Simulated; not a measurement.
# Ga2Co4N6, r2SCAN: a self-consistent calculation at fixed positions

Program: an electronic-structure code (development build), plane waves with its own PAW datasets. The cell is a known structure type with other elements put in, at an estimated volume. It was generated, and needn't be a real material.

## Input

Lengths are in Å, energies in eV and positions fractional. Keys for the starting density, mixing and convergence are left out.

```yaml
crystal:
  lattice:
    - [4.63586, 2.676818, 0.0]
    - [4.63586, -2.676818, 0.0]
    - [0.0, 0.0, -4.506175]
  atoms:
    - { symbol: Ga, position: [0.366, 0.634, 0.0] }
    - { symbol: Ga, position: [0.634, 0.366, 0.5] }
    - { symbol: Co, position: [0.986, 0.348, 0.062], spin: 3.0 }
    - { symbol: Co, position: [0.014, 0.652, 0.562], spin: -3.0 }
    - { symbol: Co, position: [0.652, 0.014, 0.062], spin: -3.0 }
    - { symbol: Co, position: [0.348, 0.986, 0.562], spin: 3.0 }
    - { symbol: "N", position: [0.324, 0.676, 0.616] }
    - { symbol: "N", position: [0.676, 0.324, 0.116] }
    - { symbol: "N", position: [0.903, 0.397, 0.594] }
    - { symbol: "N", position: [0.097, 0.603, 0.094] }
    - { symbol: "N", position: [0.603, 0.097, 0.594] }
    - { symbol: "N", position: [0.397, 0.903, 0.094] }
kpoints:
  mp_grid: { grid: [4, 4, 4], shift: [0.0, 0.0, 0.5] }
magnetization:
  spin_polarized: true
scf:
  occupations: { method: fermi_dirac, width: 0.0104 }
hamiltonian:
  pseudopotentials: { kind: paw }
  xc: r2scan
basis:
  ecutwfc: 500
```

## Result

- Free energy: -30402.8745 eV per cell, -2533.5729 eV per atom (its zero depends on the PAW datasets)
- Energy extrapolated to zero smearing: -30402.8745 eV per cell
- Valence electrons: 124
- k-points at the start of the run: 20
- Spin: collinear
- Total spin moment of the cell: about 0.0 μB

Electrons near each atom are the smooth valence density's integral over a sphere (radii in Å: Ga 1.40, Co 1.39, N 1.02). The spheres may overlap, only waves up to 11 Å⁻¹ are summed, and the values aren't ionic charges. The spin moments are the program's own, from other spheres that don't overlap.

| Atom | Electrons | Spin moment, μB |
|---|---|---|
| Ga 1 | 15.68 | 0.00 |
| Ga 2 | 15.68 | 0.00 |
| Co 3 | 17.54 | 1.92 |
| Co 4 | 17.54 | -1.92 |
| Co 5 | 17.54 | -1.92 |
| Co 6 | 17.54 | 1.92 |
| N 7 | 5.60 | 0.00 |
| N 8 | 5.60 | 0.00 |
| N 9 | 5.28 | -0.11 |
| N 10 | 5.28 | 0.11 |
| N 11 | 5.28 | 0.11 |
| N 12 | 5.28 | -0.11 |

Long-wave Fourier components of the smooth valence density, as its integral over the cell times exp(-iG·r), in electrons:

| h k l | d, Å | Re | Im |
|---|---|---|---|
| 0 1 0 | 4.636 | -5.85 | 0.00 |
| 1 0 0 | 4.636 | -5.85 | 0.00 |
| 1 1 0 | 4.636 | -4.55 | 0.00 |
| 0 1 1 | 3.231 | -8.44 | -5.35 |
| 0 1 -1 | 3.231 | 8.44 | -5.35 |
| 1 0 1 | 3.231 | 8.44 | 5.35 |
| 1 0 -1 | 3.231 | -8.44 | 5.35 |
| 1 -1 0 | 2.677 | -48.7 | 0.00 |
| 1 2 0 | 2.677 | -34.1 | 0.00 |
| 2 1 0 | 2.677 | -34.1 | 0.00 |
| 0 2 0 | 2.318 | 12.3 | 0.00 |
| 2 0 0 | 2.318 | 12.3 | 0.00 |
| 2 2 0 | 2.318 | -8.68 | 0.00 |
| 1 -1 1 | 2.301 | 9.18 | 41.9 |

This state isn't known to be the ground state.
